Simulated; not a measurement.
# Ag2Se2K2, PBE: a self-consistent calculation at fixed positions

Program: an electronic-structure code (development build), plane waves with its own PAW datasets. The cell is strained, with displaced atoms. It was generated, and needn't be a real material.

## Input

Lengths are in Å, energies in eV and positions fractional. Keys for the starting density, mixing and convergence are left out.

```yaml
crystal:
  lattice:
    - [4.597832, -0.028703, -0.09079]
    - [-0.028703, 4.710368, 0.015128]
    - [-0.152454, 0.025404, 7.852149]
  atoms:
    - { symbol: Ag, position: [0.046488, 0.00427, 0.026419] }
    - { symbol: Ag, position: [0.459392, 0.568412, 0.993652] }
    - { symbol: Se, position: [0.955372, 0.519097, 0.206903] }
    - { symbol: Se, position: [0.522907, 0.987743, 0.808245] }
    - { symbol: K, position: [0.018563, 0.468747, 0.687906] }
    - { symbol: K, position: [0.476267, 0.005444, 0.347062] }
kpoints:
  mp_grid: { grid: [4, 4, 3], shift: [0.5, 0.0, 0.0] }
magnetization:
  spin_polarized: false
scf:
  occupations: { method: fermi_dirac }
  lower_state_search: "off"
hamiltonian:
  pseudopotentials: { kind: paw }
  xc: pbe
basis:
  ecutwfc: 420
```

## Result

- Free energy: -29198.4673 eV per cell, -4866.4112 eV per atom (its zero depends on the PAW datasets)
- Energy extrapolated to zero smearing: -29198.4664 eV per cell
- Valence electrons: 88
- k-points at the start of the run: 24
- Spin: not polarised

Electrons near each atom are the smooth valence density's integral over a sphere (radii in Å: Ag 1.40, Se 1.40, K 1.40). The spheres may overlap, only waves up to 11 Å⁻¹ are summed, and the values aren't ionic charges.

| Atom | Electrons |
|---|---|
| Ag 1 | 17.98 |
| Ag 2 | 18.05 |
| Se 3 | 14.96 |
| Se 4 | 15.02 |
| K 5 | 7.84 |
| K 6 | 7.83 |

Long-wave Fourier components of the smooth valence density, as the integral over the cell of the density times exp(-iG·r), in electrons:

| h k l | d, Å | Re | Im |
|---|---|---|---|
| 0 0 1 | 7.848 | 37.2 | -1.83 |
| 0 1 0 | 4.710 | 1.63 | 7.33 |
| 1 0 0 | 4.595 | -0.51 | -4.66 |
| 0 1 1 | 4.049 | 2.29 | 17.6 |
| 1 0 -1 | 4.035 | -1.45 | 10.3 |
| 0 1 -1 | 4.028 | -0.09 | -3.26 |
| 0 0 2 | 3.924 | 1.75 | -0.23 |
| 1 0 1 | 3.899 | 0.64 | -21.2 |
| 1 -1 0 | 3.309 | -9.14 | 3.71 |
| 1 1 0 | 3.269 | -7.74 | -8.67 |
| 1 -1 -1 | 3.085 | 30.1 | 6.76 |
| 1 1 -1 | 3.043 | 25.7 | -4.03 |
| 1 0 -2 | 3.043 | -3.41 | 16.1 |
| 0 1 2 | 3.024 | 2.54 | 20.0 |

This state isn't known to be the ground state.
